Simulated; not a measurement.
# GdCl3, PBE: a self-consistent calculation at fixed positions

Program: an electronic-structure code (development build), plane waves with its own PAW datasets. The system is an isolated atom, molecule or cluster in a periodic box.

## Input

Lengths are in Å, energies in eV and positions fractional. Keys for the starting density, mixing and convergence are left out.

```yaml
crystal:
  lattice:
    - [15.356663, 0.0, 0.0]
    - [0.0, 15.356663, 0.0]
    - [0.0, 0.0, 15.356663]
  atoms:
    - { symbol: Gd, position: [0.5, 0.5, 0.5], spin: 7 }
    - { symbol: Cl, position: [0.696550088, 0.5, 0.5] }
    - { symbol: Cl, position: [0.401724956, 0.670217369, 0.5] }
    - { symbol: Cl, position: [0.401724956, 0.329782631, 0.5] }
kpoints:
  mp_grid: { grid: [1, 1, 1], shift: [0.0, 0.0, 0.0] }
magnetization:
  spin_polarized: true
scf:
  occupations: { method: fermi_dirac }
hamiltonian:
  pseudopotentials: { kind: paw }
  xc: pbe
basis:
  ecutwfc: 420
```

## Result

- Free energy: -12574.8125 eV per cell, -3143.7031 eV per atom (its zero depends on the PAW datasets)
- Energy extrapolated to zero smearing: -12574.7496 eV per cell
- Valence electrons: 39
- k-points at the start of the run: 1
- Spin: collinear
- Total spin moment of the cell: about 6.9 μB

Electrons near each atom are the smooth valence density's integral over a sphere (radii in Å: Gd 1.40, Cl 1.28). The spheres may overlap, only waves up to 11 Å⁻¹ are summed, and the values aren't ionic charges. The spin moments are the program's own, from other spheres that don't overlap.

| Atom | Electrons | Spin moment, μB |
|---|---|---|
| Gd 1 | 15.38 | 6.77 |
| Cl 2 | 6.07 | 0.01 |
| Cl 3 | 6.07 | 0.01 |
| Cl 4 | 6.07 | 0.01 |

Long-wave Fourier components of the smooth valence density, as its integral over the cell times exp(-iG·r), in electrons:

| h k l | d, Å | Re | Im |
|---|---|---|---|
| 0 0 1 | 15.357 | -38.0 | 0.00 |
| 0 1 0 | 15.357 | -30.5 | 0.00 |
| 1 0 0 | 15.357 | -30.5 | -1.51 |
| 0 1 1 | 10.859 | 29.8 | 0.00 |
| 0 1 -1 | 10.859 | 29.8 | 0.00 |
| 1 0 1 | 10.859 | 29.8 | 1.46 |
| 1 0 -1 | 10.859 | 29.8 | 1.46 |
| 1 1 0 | 10.859 | 23.9 | -2.67 |
| 1 -1 0 | 10.859 | 23.9 | -2.67 |
| 1 1 1 | 8.866 | -23.3 | 2.59 |
| 1 1 -1 | 8.866 | -23.3 | 2.59 |
| 1 -1 1 | 8.866 | -23.3 | 2.59 |
| 1 -1 -1 | 8.866 | -23.3 | 2.59 |
| 0 0 2 | 7.678 | 35.2 | 0.00 |

This state isn't known to be the ground state.
